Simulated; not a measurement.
# B2Te4C2, PBE: a self-consistent calculation at fixed positions

Program: an electronic-structure code (development build), plane waves with its own PAW datasets. The cell is a known structure type with other elements put in, then strained and with its atoms displaced. It was generated, and needn't be a real material.

## Input

Lengths are in Å, energies in eV and positions fractional. Keys for the starting density, mixing and convergence are left out.

```yaml
crystal:
  lattice:
    - [-0.07412, 0.005548, 6.206523]
    - [3.829323, -3.820847, 3.054353]
    - [3.882653, 3.800056, -3.145359]
  atoms:
    - { symbol: B, position: [0.717252, 0.465092, 0.443891] }
    - { symbol: B, position: [0.223237, 0.55387, 0.51104] }
    - { symbol: Te, position: [0.674967, 0.501252, 0.827395] }
    - { symbol: Te, position: [0.163976, 0.173334, 0.475615] }
    - { symbol: Te, position: [0.361321, 0.468906, 0.199017] }
    - { symbol: Te, position: [0.799643, 0.800949, 0.488704] }
    - { symbol: C, position: [0.210068, 0.019343, 0.955874] }
    - { symbol: C, position: [0.751651, 0.01613, 0.010622] }
kpoints:
  mp_grid: { grid: [4, 4, 4], shift: [0.5, 0.5, 0.5] }
magnetization:
  spin_polarized: false
scf:
  occupations: { method: fermi_dirac }
  lower_state_search: "off"
hamiltonian:
  pseudopotentials: { kind: paw }
  xc: pbe
basis:
  ecutwfc: 420
```

## Result

- Free energy: -28717.6996 eV per cell, -3589.7124 eV per atom (its zero depends on the PAW datasets)
- Energy extrapolated to zero smearing: -28717.5932 eV per cell
- Valence electrons: 78
- k-points at the start of the run: 32
- Spin: not polarised

Electrons near each atom are the smooth valence density's integral over a sphere (radii in Å: B 1.15, Te 1.40, C 1.06). The spheres may overlap, only waves up to 11 Å⁻¹ are summed, and the values aren't ionic charges.

| Atom | Electrons |
|---|---|
| B 1 | 2.93 |
| B 2 | 2.56 |
| Te 3 | 13.95 |
| Te 4 | 13.95 |
| Te 5 | 14.27 |
| Te 6 | 14.06 |
| C 7 | 2.92 |
| C 8 | 2.92 |

Long-wave Fourier components of the smooth valence density, as its integral over the cell times exp(-iG·r), in electrons:

| h k l | d, Å | Re | Im |
|---|---|---|---|
| 0 1 0 | 5.437 | -13.7 | -2.10 |
| 0 0 1 | 5.407 | -13.8 | -3.75 |
| 1 0 -1 | 4.891 | 3.31 | -0.54 |
| 1 0 0 | 4.817 | -2.74 | 2.86 |
| 1 1 -1 | 4.809 | 1.15 | 0.55 |
| 1 1 0 | 4.779 | -2.97 | -3.34 |
| 0 1 1 | 3.855 | -11.5 | -1.65 |
| 0 1 -1 | 3.813 | -5.54 | -2.77 |
| 2 1 -1 | 3.103 | 29.6 | 1.96 |
| 1 -1 -1 | 3.042 | -26.4 | 2.76 |
| 1 0 -2 | 3.030 | 25.0 | 0.30 |
| 1 -1 0 | 3.014 | 30.3 | -1.89 |
| 1 1 -2 | 3.000 | -32.7 | -2.01 |
| 1 2 0 | 2.986 | -24.8 | -5.42 |

This state isn't known to be the ground state.
